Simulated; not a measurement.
# Cu4Sc4O8, revPBE: a self-consistent calculation at fixed positions

Program: an electronic-structure code (development build), plane waves with its own PAW datasets. The cell is a slab in vacuum. It was generated, and needn't be a real material.

## Input

Lengths are in Å, energies in eV and positions fractional. Keys for the starting density, mixing and convergence are left out.

```yaml
crystal:
  lattice:
    - [11.413648, 0.0, 0.0]
    - [-0.116972, 3.167944, 0.0]
    - [0.0, 0.0, 21.69077843]
  atoms:
    - { symbol: Cu, position: [0.26154, 0.410634, 0.43598883], spin: 1.0 }
    - { symbol: Cu, position: [0.273339, 0.910112, 0.56774507], spin: 1.0 }
    - { symbol: Cu, position: [0.763298, 0.922795, 0.47784767], spin: 1.0 }
    - { symbol: Cu, position: [0.780678, 0.379863, 0.60731159], spin: 1.0 }
    - { symbol: Sc, position: [0.503767, 0.91238, 0.3918716] }
    - { symbol: Sc, position: [0.522851, 0.417857, 0.52145892] }
    - { symbol: Sc, position: [0.000189, 0.923397, 0.39263982] }
    - { symbol: Sc, position: [0.015981, 0.397721, 0.5210887] }
    - { symbol: O, position: [0.097849, 0.409186, 0.43277942] }
    - { symbol: O, position: [0.109358, 0.891783, 0.56274931] }
    - { symbol: O, position: [0.603975, 0.903057, 0.4767393] }
    - { symbol: O, position: [0.616712, 0.382321, 0.60774583] }
    - { symbol: O, position: [0.418882, 0.389891, 0.43417086] }
    - { symbol: O, position: [0.438635, 0.869535, 0.56100385] }
    - { symbol: O, position: [0.924946, 0.918189, 0.47672773] }
    - { symbol: O, position: [0.940637, 0.3771, 0.6081284] }
kpoints:
  mp_grid: { grid: [2, 6, 1], shift: [0.0, 0.0, 0.0] }
magnetization:
  spin_polarized: true
scf:
  occupations: { method: fermi_dirac }
hamiltonian:
  pseudopotentials: { kind: paw }
  xc: revpbe
efield:
  axis: 3
  dipole_correction: true
basis:
  ecutwfc: 420
```

## Result

- Free energy: -39625.4810 eV per cell, -2476.5926 eV per atom (its zero depends on the PAW datasets)
- Energy extrapolated to zero smearing: -39625.3856 eV per cell
- Valence electrons: 168
- k-points at the start of the run: 8
- Spin: collinear
- Total spin moment of the cell: about 1.8 μB

Electrons near each atom are the smooth valence density's integral over a sphere (radii in Å: Cu 1.40, Sc 1.40, O 0.95). The spheres may overlap, only waves up to 11 Å⁻¹ are summed, and the values aren't ionic charges. The spin moments are the program's own, from other spheres that don't overlap.

| Atom | Electrons | Spin moment, μB |
|---|---|---|
| Cu 1 | 18.95 | 0.00 |
| Cu 2 | 18.65 | 0.15 |
| Cu 3 | 18.97 | 0.01 |
| Cu 4 | 18.79 | 0.38 |
| Sc 5 | 9.67 | -0.19 |
| Sc 6 | 10.16 | -0.01 |
| Sc 7 | 9.75 | 0.17 |
| Sc 8 | 10.05 | -0.01 |
| O 9 | 5.74 | 0.02 |
| O 10 | 5.63 | 0.11 |
| O 11 | 5.78 | 0.00 |
| O 12 | 5.45 | 0.54 |
| O 13 | 5.76 | -0.01 |
| O 14 | 5.68 | 0.07 |
| O 15 | 5.78 | 0.00 |
| O 16 | 5.49 | 0.47 |

Long-wave Fourier components of the smooth valence density, as its integral over the cell times exp(-iG·r), in electrons:

| h k l | d, Å | Re | Im |
|---|---|---|---|
| 0 0 1 | 21.691 | -149 | 4.50 |
| 1 0 0 | 11.406 | 1.54 | 0.65 |
| 0 0 2 | 10.845 | 101 | -6.68 |
| 1 0 1 | 10.095 | -12.4 | 2.77 |
| 1 0 -1 | 10.095 | 10.5 | -0.93 |
| 1 0 2 | 7.859 | 15.8 | -6.25 |
| 1 0 -2 | 7.859 | -16.8 | -1.37 |
| 0 0 3 | 7.230 | -42.8 | 4.66 |
| 1 0 3 | 6.107 | -9.40 | 5.11 |
| 1 0 -3 | 6.107 | 13.1 | 2.59 |
| 2 0 0 | 5.703 | -12.0 | 7.33 |
| 2 0 1 | 5.516 | 8.71 | -20.1 |
| 2 0 -1 | 5.516 | 14.7 | 8.16 |
| 0 0 4 | 5.423 | -6.25 | 1.81 |

This state isn't known to be the ground state.
